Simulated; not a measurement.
# Rh, a composed functional: a self-consistent calculation at fixed positions

Program: an electronic-structure code (development build), plane waves with its own PAW datasets. The cell is a known structure type with other elements put in, at an estimated volume. It was generated, and needn't be a real material.

## Input

Lengths are in Å, energies in eV and positions fractional. Keys for the starting density, mixing and convergence are left out.

```yaml
crystal:
  lattice:
    - [-1.598768, 1.598768, 1.318933]
    - [1.598768, -1.598768, 1.318933]
    - [1.598768, 1.598768, -1.318933]
  atoms:
    - { symbol: Rh, position: [0.0, 0.0, 0.0] }
kpoints:
  mp_grid: { grid: [9, 9, 8], shift: [0.0, 0.0, 0.0] }
magnetization:
  spin_polarized: false
scf:
  occupations: { method: fermi_dirac }
  lower_state_search: "off"
hamiltonian:
  pseudopotentials: { kind: paw }
  xc:
    exchange: { pbe: { weight: 1.0, kappa: 0.709, mu: 0.1632 } }
    correlation: { pbe: { weight: 1.0, beta: 0.0849 } }
basis:
  ecutwfc: 420
```

## Result

- Free energy: -6353.8446 eV per cell, -6353.8446 eV per atom (its zero depends on the PAW datasets)
- Energy extrapolated to zero smearing: -6353.8197 eV per cell
- Valence electrons: 17
- k-points at the start of the run: 185
- Spin: not polarised

Electrons near each atom are the smooth valence density's integral over a sphere (radii in Å: Rh 1.40). The spheres may overlap, only waves up to 11 Å⁻¹ are summed, and the values aren't ionic charges.

| Atom | Electrons |
|---|---|
| Rh 1 | 16.52 |

Long-wave Fourier components of the smooth valence density, as its integral over the cell times exp(-iG·r), in electrons:

| h k l | d, Å | Re | Im |
|---|---|---|---|
| 0 0 1 | 2.261 | 7.86 | 0.00 |
| 1 -1 0 | 2.261 | 7.86 | 0.00 |
| 0 1 0 | 2.035 | 6.81 | 0.00 |
| 0 1 -1 | 2.035 | 6.81 | 0.00 |
| 1 0 0 | 2.035 | 6.81 | 0.00 |
| 1 0 -1 | 2.035 | 6.81 | 0.00 |
| 1 -1 1 | 1.599 | 4.40 | 0.00 |
| 1 -1 -1 | 1.599 | 4.40 | 0.00 |
| 1 1 -1 | 1.319 | 2.71 | 0.00 |
| 2 -1 -1 | 1.257 | 2.24 | 0.00 |
| 0 1 1 | 1.257 | 2.24 | 0.00 |
| 0 1 -2 | 1.257 | 2.24 | 0.00 |
| 1 0 1 | 1.257 | 2.24 | 0.00 |
| 1 0 -2 | 1.257 | 2.24 | 0.00 |

This state isn't known to be the ground state.
